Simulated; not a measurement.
# H4K2N2W, a composed functional: a self-consistent calculation at fixed positions

Program: an electronic-structure code (development build), plane waves with its own PAW datasets. The cell is a crystal's, with a point defect. It was generated, and needn't be a real material.

## Input

Lengths are in Å, energies in eV and positions fractional. Keys for the starting density, mixing and convergence are left out.

```yaml
crystal:
  lattice:
    - [4.662694, -0.152182, -0.079245]
    - [-0.12955, 3.936605, -0.01962]
    - [-0.746368, -0.010247, 6.224639]
  atoms:
    - { symbol: H, position: [0.295791, 0.061075, 0.881755] }
    - { symbol: H, position: [0.724337, 0.551572, 0.120478] }
    - { symbol: H, position: [0.702061, 0.96098, 0.110752] }
    - { symbol: H, position: [0.309025, 0.460773, 0.891653] }
    - { symbol: K, position: [0.245015, 0.252105, 0.289395] }
    - { symbol: K, position: [0.779686, 0.747108, 0.70543] }
    - { symbol: "N", position: [0.284576, 0.250861, 0.777173] }
    - { symbol: "N", position: [0.702428, 0.744603, 0.224291] }
    - { symbol: W, position: [0.300407, 0.761607, 0.957481] }
kpoints:
  mp_grid: { grid: [4, 5, 3], shift: [0.0, 0.5, 0.5] }
magnetization:
  spin_polarized: false
scf:
  occupations: { method: cold, width: 0.0151 }
  lower_state_search: "off"
hamiltonian:
  pseudopotentials: { kind: paw }
  xc: { exchange: pbe, correlation: lda }
total_charge: -2
basis:
  ecutwfc: 420
```

## Result

- Free energy: -14402.1312 eV per cell, -1600.2368 eV per atom (its zero depends on the PAW datasets)
- Energy extrapolated to zero smearing: -14402.1312 eV per cell
- Valence electrons: 48
- k-points at the start of the run: 31
- Spin: not polarised

Electrons near each atom are the smooth valence density's integral over a sphere (radii in Å: H 0.66, K 1.40, N 1.02, W 1.40). The spheres may overlap, only waves up to 11 Å⁻¹ are summed, and the values aren't ionic charges.

| Atom | Electrons |
|---|---|
| H 1 | 1.54 |
| H 2 | 1.01 |
| H 3 | 0.88 |
| H 4 | 1.45 |
| K 5 | 8.12 |
| K 6 | 8.16 |
| N 7 | 5.31 |
| N 8 | 5.25 |
| W 9 | 13.94 |

Long-wave Fourier components of the smooth valence density, as its integral over the cell times exp(-iG·r), in electrons:

| h k l | d, Å | Re | Im |
|---|---|---|---|
| 0 0 1 | 6.211 | 11.9 | 3.15 |
| 1 0 0 | 4.612 | -4.89 | -10.5 |
| 1 0 -1 | 3.971 | -4.46 | -9.41 |
| 0 1 0 | 3.930 | 0.35 | 9.79 |
| 1 0 1 | 3.483 | -3.39 | -8.10 |
| 0 1 -1 | 3.339 | 5.47 | 7.67 |
| 0 1 1 | 3.304 | -4.14 | 8.09 |
| 0 0 2 | 3.105 | -8.56 | 3.79 |
| 1 -1 0 | 3.095 | 10.4 | 1.20 |
| 1 1 0 | 2.898 | -10.3 | -2.34 |
| 1 -1 -1 | 2.865 | -10.1 | 3.81 |
| 1 0 -2 | 2.756 | -13.1 | -3.76 |
| 1 1 -1 | 2.727 | 8.92 | -4.32 |
| 1 -1 1 | 2.683 | -5.13 | -0.02 |

This state isn't known to be the ground state.
